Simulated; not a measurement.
# Hg4Ca2, a composed functional: a self-consistent calculation at fixed positions

Program: an electronic-structure code (development build), plane waves with its own PAW datasets. The cell is a known structure type with other elements put in, then strained and with its atoms displaced. It was generated, and needn't be a real material.

## Input

Lengths are in Å, energies in eV and positions fractional. Keys for the starting density, mixing and convergence are left out.

```yaml
crystal:
  lattice:
    - [4.625236, 0.011646, 0.020321]
    - [-2.302532, 4.027199, 0.011732]
    - [0.030495, 0.037937, 7.055296]
  atoms:
    - { symbol: Hg, position: [0.341815, 0.677861, 0.2501] }
    - { symbol: Hg, position: [0.632913, 0.320676, 0.733373] }
    - { symbol: Ca, position: [0.950486, 0.983111, 0.998949] }
    - { symbol: Ca, position: [0.996417, 0.985159, 0.503481] }
    - { symbol: Hg, position: [0.353792, 0.69188, 0.751215] }
    - { symbol: Hg, position: [0.648764, 0.31454, 0.240302] }
kpoints:
  mp_grid: { grid: [5, 5, 3], shift: [0.0, 0.0, 0.0] }
magnetization:
  spin_polarized: false
scf:
  occupations: { method: tetrahedron }
  lower_state_search: "off"
hamiltonian:
  pseudopotentials: { kind: paw }
  xc: { exchange: { slater: 0.77, pbe: 0.23 }, correlation: pbesol }
basis:
  ecutwfc: 420
```

## Result

- Free energy: -57673.5848 eV per cell, -9612.2641 eV per atom (its zero depends on the PAW datasets)
- Valence electrons: 100
- k-points at the start of the run: 38
- Spin: not polarised

Electrons near each atom are the smooth valence density's integral over a sphere (radii in Å: Hg 1.40, Ca 1.40). The spheres may overlap, only waves up to 11 Å⁻¹ are summed, and the values aren't ionic charges.

| Atom | Electrons |
|---|---|
| Hg 1 | 18.81 |
| Hg 2 | 18.83 |
| Ca 3 | 8.52 |
| Ca 4 | 8.52 |
| Hg 5 | 18.84 |
| Hg 6 | 18.81 |

Long-wave Fourier components of the smooth valence density, as its integral over the cell times exp(-iG·r), in electrons:

| h k l | d, Å | Re | Im |
|---|---|---|---|
| 0 0 1 | 7.055 | -0.66 | 0.18 |
| 0 1 0 | 4.033 | -10.8 | 1.56 |
| 1 0 0 | 4.021 | -23.2 | 0.97 |
| 1 -1 0 | 4.004 | -15.6 | -0.29 |
| 0 0 2 | 3.527 | -43.3 | -4.61 |
| 0 1 1 | 3.518 | -0.53 | 1.55 |
| 1 0 1 | 3.513 | 0.41 | -0.41 |
| 1 -1 1 | 3.485 | 0.87 | 4.18 |
| 0 1 -1 | 3.485 | 1.02 | -0.13 |
| 1 -1 -1 | 3.479 | -0.95 | 0.65 |
| 1 0 -1 | 3.474 | -0.18 | 3.01 |
| 0 1 2 | 2.669 | 24.4 | 1.88 |
| 1 0 2 | 2.669 | 39.5 | 4.95 |
| 1 -1 2 | 2.650 | 27.6 | 2.56 |

This state isn't known to be the ground state.
